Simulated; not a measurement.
# Nb2Co2Li2, a composed functional: a self-consistent calculation at fixed positions

Program: an electronic-structure code (development build), plane waves with its own PAW datasets. The cell is a known structure type with other elements put in, at an estimated volume. It was generated, and needn't be a real material.

## Input

Lengths are in Å, energies in eV and positions fractional. Keys for the starting density, mixing and convergence are left out.

```yaml
crystal:
  lattice:
    - [3.62994705, 0.0, 0.0]
    - [0.0, 3.62994705, 0.0]
    - [0.0, 0.0, 6.0840483]
  atoms:
    - { symbol: Nb, position: [0.25, 0.25, 0.23626] }
    - { symbol: Nb, position: [0.75, 0.75, 0.76374] }
    - { symbol: Co, position: [0.75, 0.25, 0.0] }
    - { symbol: Co, position: [0.25, 0.75, 0.0] }
    - { symbol: Li, position: [0.25, 0.25, 0.655] }
    - { symbol: Li, position: [0.75, 0.75, 0.345] }
kpoints:
  mp_grid: { grid: [5, 5, 3], shift: [0.0, 0.0, 0.5] }
magnetization:
  spin_polarized: false
scf:
  occupations: { method: methfessel_paxton, width: 0.058 }
  lower_state_search: "off"
hamiltonian:
  pseudopotentials: { kind: paw }
  xc: { exchange: b88, correlation: pbe }
basis:
  ecutwfc: 420
```

## Result

- Free energy: -19808.5607 eV per cell, -3301.4268 eV per atom (its zero depends on the PAW datasets)
- Energy extrapolated to zero smearing: -19808.5597 eV per cell
- Valence electrons: 66
- k-points at the start of the run: 12
- Spin: not polarised

Electrons near each atom are the smooth valence density's integral over a sphere (radii in Å: Nb 1.40, Co 1.39, Li 1.40). The spheres may overlap, only waves up to 11 Å⁻¹ are summed, and the values aren't ionic charges.

| Atom | Electrons |
|---|---|
| Nb 1 | 11.73 |
| Nb 2 | 11.73 |
| Co 3 | 17.67 |
| Co 4 | 17.67 |
| Li 5 | 3.20 |
| Li 6 | 3.20 |

Long-wave Fourier components of the smooth valence density, as its integral over the cell times exp(-iG·r), in electrons:

| h k l | d, Å | Re | Im |
|---|---|---|---|
| 0 0 1 | 6.084 | 30.4 | 0.00 |
| 0 1 1 | 3.117 | -10.9 | 0.00 |
| 0 1 -1 | 3.117 | 10.9 | 0.00 |
| 1 0 1 | 3.117 | -10.9 | 0.00 |
| 1 0 -1 | 3.117 | 10.9 | 0.00 |
| 0 0 2 | 3.042 | 10.5 | 0.00 |
| 1 1 0 | 2.567 | 8.62 | 0.00 |
| 1 -1 0 | 2.567 | -8.62 | 0.00 |
| 1 1 1 | 2.365 | 22.6 | 0.00 |
| 1 1 -1 | 2.365 | 22.6 | 0.00 |
| 1 -1 1 | 2.365 | -22.6 | 0.00 |
| 1 -1 -1 | 2.365 | -22.6 | 0.00 |
| 0 1 2 | 2.332 | -4.80 | 0.00 |
| 0 1 -2 | 2.332 | 4.80 | 0.00 |

This state isn't known to be the ground state.
